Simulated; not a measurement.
# SrTiO3N, a composed functional: a self-consistent calculation at fixed positions

Program: an electronic-structure code (development build), plane waves with its own PAW datasets. The cell is a crystal's, with a point defect. It was generated, and needn't be a real material.

## Input

Lengths are in Å, energies in eV and positions fractional. Keys for the starting density, mixing and convergence are left out.

```yaml
crystal:
  lattice:
    - [4.133517, -0.085475, -0.104537]
    - [-0.085475, 4.183064, -0.03857]
    - [-0.104537, -0.03857, 3.953164]
  atoms:
    - { symbol: Sr, position: [0.495362, 0.526679, 0.483674], spin: 0.0 }
    - { symbol: Ti, position: [0.00953, 0.994, 0.021364], spin: 1.0 }
    - { symbol: O, position: [0.505453, 0.99679, 0.989816], spin: 0.0 }
    - { symbol: O, position: [0.997161, 0.512139, 0.020423], spin: 0.0 }
    - { symbol: O, position: [0.986944, 8.3e-05, 0.501716], spin: 0.0 }
    - { symbol: "N", position: [0.56341, 0.028687, 0.255435], spin: 0.0 }
kpoints:
  mp_grid: { grid: [4, 4, 5], shift: [0, 0, 0] }
magnetization:
  spin_polarized: true
scf:
  occupations: { method: fermi_dirac }
hamiltonian:
  pseudopotentials: { kind: paw }
  xc:
    exchange: hjs_pbesol
    correlation: pbesol
    exx: { coeff: 0.239, omega: 0.238 }
total_charge: -1
basis:
  ecutwfc: 420
```

## Result

- Free energy: -8043.5413 eV per cell, -1340.5902 eV per atom (its zero depends on the PAW datasets)
- Energy extrapolated to zero smearing: -8043.5200 eV per cell
- Valence electrons: 46
- k-points at the start of the run: 42
- Spin: collinear
- Total spin moment of the cell: about 0.0 μB

Electrons near each atom are the smooth valence density's integral over a sphere (radii in Å: Sr 1.40, Ti 1.40, O 0.95, N 1.02). The spheres may overlap, only waves up to 11 Å⁻¹ are summed, and the values aren't ionic charges. The spin moments are the program's own, from other spheres that don't overlap.

| Atom | Electrons | Spin moment, μB |
|---|---|---|
| Sr 1 | 8.34 | -0.01 |
| Ti 2 | 11.91 | 0.59 |
| O 3 | 6.65 | -0.10 |
| O 4 | 5.73 | 0.02 |
| O 5 | 5.79 | -0.20 |
| N 6 | 6.54 | -0.17 |

Long-wave Fourier components of the smooth valence density, as its integral over the cell times exp(-iG·r), in electrons:

| h k l | d, Å | Re | Im |
|---|---|---|---|
| 0 1 0 | 4.180 | 11.8 | 1.17 |
| 1 0 0 | 4.127 | 4.26 | 1.56 |
| 0 0 1 | 3.949 | 7.16 | -6.03 |
| 1 -1 0 | 3.000 | 4.05 | 1.08 |
| 1 0 -1 | 2.930 | 6.32 | -2.24 |
| 0 1 -1 | 2.900 | 7.07 | 2.76 |
| 1 1 0 | 2.877 | 4.38 | 1.69 |
| 0 1 1 | 2.841 | 5.93 | -2.70 |
| 1 0 1 | 2.781 | 8.34 | 1.16 |
| 1 -1 -1 | 2.416 | -9.01 | -3.54 |
| 1 1 -1 | 2.383 | -9.84 | -1.13 |
| 1 -1 1 | 2.362 | -7.77 | 0.10 |
| 1 1 1 | 2.271 | -6.45 | 1.44 |
| 0 2 0 | 2.090 | 19.1 | -1.60 |

This state isn't known to be the ground state.
